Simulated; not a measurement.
# Lu4S8Mg2, r2SCAN: a self-consistent calculation at fixed positions

Program: an electronic-structure code (development build), plane waves with its own PAW datasets. The cell is a slab in vacuum. It was generated, and needn't be a real material.

## Input

Lengths are in Å, energies in eV and positions fractional. Keys for the starting density, mixing and convergence are left out.

```yaml
crystal:
  lattice:
    - [7.755708, 0.0, 0.0]
    - [3.776208, 6.641896, 0.0]
    - [0.0, 0.0, 19.105382]
  atoms:
    - { symbol: Lu, position: [0.957253, 0.913926, 0.278813] }
    - { symbol: Lu, position: [0.75123, 0.79157, 0.119538] }
    - { symbol: Lu, position: [0.914902, 0.415346, 0.279289] }
    - { symbol: Lu, position: [0.446722, 0.904988, 0.284647] }
    - { symbol: S, position: [0.614271, 0.580016, 0.204209] }
    - { symbol: S, position: [0.085297, 0.097832, 0.195376] }
    - { symbol: S, position: [0.57933, 0.070821, 0.197672] }
    - { symbol: S, position: [0.402085, 0.88541, 0.037212] }
    - { symbol: S, position: [0.427242, 0.422654, 0.052971] }
    - { symbol: S, position: [0.914366, 0.923999, 0.04253] }
    - { symbol: S, position: [0.063088, 0.61436, 0.202882] }
    - { symbol: S, position: [0.929739, 0.416652, 0.044223] }
    - { symbol: Mg, position: [0.07928, 0.091305, 0.080647] }
    - { symbol: Mg, position: [0.412611, 0.421257, 0.158776] }
kpoints:
  mp_grid: { grid: [3, 3, 1], shift: [0.5, 0.5, 0.0] }
magnetization:
  spin_polarized: false
scf:
  occupations: { method: fermi_dirac }
  lower_state_search: "off"
hamiltonian:
  pseudopotentials: { kind: paw }
  xc: r2scan
basis:
  ecutwfc: 500
```

## Result

- Free energy: -70083.0111 eV per cell, -5005.9294 eV per atom (its zero depends on the PAW datasets)
- Energy extrapolated to zero smearing: -70082.8123 eV per cell
- Valence electrons: 168
- k-points at the start of the run: 5
- Spin: not polarised

Electrons near each atom are the smooth valence density's integral over a sphere (radii in Å: Lu 1.40, S 1.32, Mg 1.40). The spheres may overlap, only waves up to 11 Å⁻¹ are summed, and the values aren't ionic charges.

| Atom | Electrons |
|---|---|
| Lu 1 | 22.76 |
| Lu 2 | 22.98 |
| Lu 3 | 22.78 |
| Lu 4 | 22.70 |
| S 5 | 5.45 |
| S 6 | 5.47 |
| S 7 | 5.52 |
| S 8 | 5.07 |
| S 9 | 5.11 |
| S 10 | 5.26 |
| S 11 | 5.49 |
| S 12 | 5.11 |
| Mg 13 | 9.55 |
| Mg 14 | 9.44 |

Long-wave Fourier components of the smooth valence density, as its integral over the cell times exp(-iG·r), in electrons:

| h k l | d, Å | Re | Im |
|---|---|---|---|
| 0 0 1 | 19.105 | 48.0 | -131 |
| 0 0 2 | 9.553 | -61.9 | -38.3 |
| 1 0 0 | 6.742 | 21.5 | 24.7 |
| 1 1 0 | 6.653 | -21.6 | -17.2 |
| 0 1 0 | 6.642 | 24.0 | 27.1 |
| 0 0 3 | 6.369 | 11.4 | 25.4 |
| 1 0 1 | 6.358 | 20.9 | -9.33 |
| 1 0 -1 | 6.358 | -19.7 | 26.3 |
| 1 1 1 | 6.283 | -21.2 | 23.3 |
| 1 1 -1 | 6.283 | 8.19 | -12.8 |
| 0 1 1 | 6.274 | 24.6 | -11.4 |
| 0 1 -1 | 6.274 | -19.4 | 26.1 |
| 1 0 2 | 5.508 | -0.14 | -4.38 |
| 1 0 -2 | 5.508 | -22.8 | -14.5 |

This state isn't known to be the ground state.
